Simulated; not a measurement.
# Fe2V6, a composed functional +U: a self-consistent calculation at fixed positions

Program: an electronic-structure code (development build), plane waves with its own PAW datasets. The cell is a known structure type with other elements put in, at an estimated volume. It was generated, and needn't be a real material.

## Input

Lengths are in Å, energies in eV and positions fractional. Keys for the starting density, mixing and convergence are left out.

```yaml
crystal:
  lattice:
    - [4.643199, 0.0, 0.0]
    - [0.0, 9.286398, 0.0]
    - [0.0, 0.0, 4.643199]
  atoms:
    - { symbol: Fe, position: [0.0, 0.0, 0.0], spin: 4.0 }
    - { symbol: Fe, position: [0.0, 0.5, 0.0], spin: -4.0 }
    - { symbol: V, position: [0.5, 0.0, 0.5], spin: -2.0 }
    - { symbol: V, position: [0.5, 0.5, 0.5], spin: 2.0 }
    - { symbol: V, position: [0.0, 0.25, 0.5], spin: 2.0 }
    - { symbol: V, position: [0.0, 0.75, 0.5], spin: -2.0 }
    - { symbol: V, position: [0.5, 0.25, 0.0], spin: -2.0 }
    - { symbol: V, position: [0.5, 0.75, 0.0], spin: 2.0 }
kpoints:
  mp_grid: { grid: [4, 2, 4], shift: [0.0, 0.5, 0.0] }
magnetization:
  spin_polarized: true
scf:
  occupations: { method: fermi_dirac }
hamiltonian:
  pseudopotentials: { kind: paw }
  xc:
    exchange: { pbe: { weight: 1.0, kappa: 1.019, mu: 0.1525 } }
    correlation: { pbe: { weight: 1.0, beta: 0.0881 } }
  hubbard:
    sites:
      - { species: Fe, l: d, u: 6.19, j: 0.44 }
      - { species: V, l: d, u: 2.14, j: 0.92 }
    projectors: all-electron-ortho-atomic
basis:
  ecutwfc: 420
```

## Result

- Free energy: -26218.8704 eV per cell, -3277.3588 eV per atom (its zero depends on the PAW datasets)
- Energy extrapolated to zero smearing: -26218.8246 eV per cell
- Valence electrons: 110
- k-points at the start of the run: 6
- Spin: collinear
- Total spin moment of the cell: about 0.0 μB

Electrons near each atom are the smooth valence density's integral over a sphere (radii in Å: Fe 1.40, V 1.40). The spheres may overlap, only waves up to 11 Å⁻¹ are summed, and the values aren't ionic charges. The spin moments are the program's own, from other spheres that don't overlap.

| Atom | Electrons | Spin moment, μB |
|---|---|---|
| Fe 1 | 14.71 | 3.89 |
| Fe 2 | 14.71 | -3.89 |
| V 3 | 11.51 | -2.70 |
| V 4 | 11.51 | 2.70 |
| V 5 | 11.55 | 2.81 |
| V 6 | 11.55 | -2.81 |
| V 7 | 11.55 | -2.81 |
| V 8 | 11.55 | 2.81 |

Long-wave Fourier components of the smooth valence density, as its integral over the cell times exp(-iG·r), in electrons:

| h k l | d, Å | Re | Im |
|---|---|---|---|
| 0 0 1 | 4.643 | 6.08 | 0.00 |
| 0 2 0 | 4.643 | 6.09 | 0.00 |
| 1 0 0 | 4.643 | 6.08 | 0.00 |
| 0 2 1 | 3.283 | 6.05 | 0.07 |
| 0 2 -1 | 3.283 | 6.05 | 0.07 |
| 1 0 1 | 3.283 | 5.91 | 0.00 |
| 1 0 -1 | 3.283 | 5.91 | 0.00 |
| 1 2 0 | 3.283 | 6.05 | -0.07 |
| 1 -2 0 | 3.283 | 6.05 | 0.07 |
| 1 2 1 | 2.681 | 66.3 | 0.00 |
| 1 2 -1 | 2.681 | 66.3 | 0.00 |
| 1 -2 1 | 2.681 | 66.3 | 0.00 |
| 1 -2 -1 | 2.681 | 66.3 | 0.00 |
| 0 0 2 | 2.322 | 59.2 | 0.00 |

This state isn't known to be the ground state.
